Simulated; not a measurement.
# Au3Y, PBE: a self-consistent calculation at fixed positions

Program: an electronic-structure code (development build), plane waves with its own PAW datasets. The cell is a known structure type with other elements put in, at an estimated volume. It was generated, and needn't be a real material.

## Input

Lengths are in Å, energies in eV and positions fractional. Keys for the starting density, mixing and convergence are left out.

```yaml
crystal:
  lattice:
    - [4.194409, 0.0, 0.0]
    - [0.0, 4.194409, 0.0]
    - [0.0, 0.0, 4.194409]
  atoms:
    - { symbol: Au, position: [0.0, 0.5, 0.5] }
    - { symbol: Au, position: [0.5, 0.0, 0.5] }
    - { symbol: Au, position: [0.5, 0.5, 0.0] }
    - { symbol: "Y", position: [0.0, 0.0, 0.0] }
kpoints:
  mp_grid: { grid: [4, 4, 4], shift: [0.5, 0.5, 0.5] }
magnetization:
  spin_polarized: false
scf:
  occupations: { method: fermi_dirac }
  lower_state_search: "off"
hamiltonian:
  pseudopotentials: { kind: paw }
  xc: pbe
basis:
  ecutwfc: 420
```

## Result

- Free energy: -43298.3341 eV per cell, -10824.5835 eV per atom (its zero depends on the PAW datasets)
- Energy extrapolated to zero smearing: -43298.2639 eV per cell
- Valence electrons: 68
- k-points at the start of the run: 4
- Spin: not polarised

Electrons near each atom are the smooth valence density's integral over a sphere (radii in Å: Au 1.40, Y 1.40). The spheres may overlap, only waves up to 11 Å⁻¹ are summed, and the values aren't ionic charges.

| Atom | Electrons |
|---|---|
| Au 1 | 17.94 |
| Au 2 | 17.94 |
| Au 3 | 17.94 |
| Y 4 | 8.99 |

Long-wave Fourier components of the smooth valence density, as the integral over the cell of the density times exp(-iG·r), in electrons:

| h k l | d, Å | Re | Im |
|---|---|---|---|
| 0 0 1 | 4.194 | -7.53 | 0.00 |
| 0 1 0 | 4.194 | -7.53 | 0.00 |
| 1 0 0 | 4.194 | -7.53 | 0.00 |
| 0 1 1 | 2.966 | -6.43 | 0.00 |
| 0 1 -1 | 2.966 | -6.43 | 0.00 |
| 1 0 1 | 2.966 | -6.43 | 0.00 |
| 1 0 -1 | 2.966 | -6.43 | 0.00 |
| 1 1 0 | 2.966 | -6.43 | 0.00 |
| 1 -1 0 | 2.966 | -6.43 | 0.00 |
| 1 1 1 | 2.422 | 31.8 | 0.00 |
| 1 1 -1 | 2.422 | 31.8 | 0.00 |
| 1 -1 1 | 2.422 | 31.8 | 0.00 |
| 1 -1 -1 | 2.422 | 31.8 | 0.00 |
| 0 0 2 | 2.097 | 25.9 | 0.00 |

This state isn't known to be the ground state.
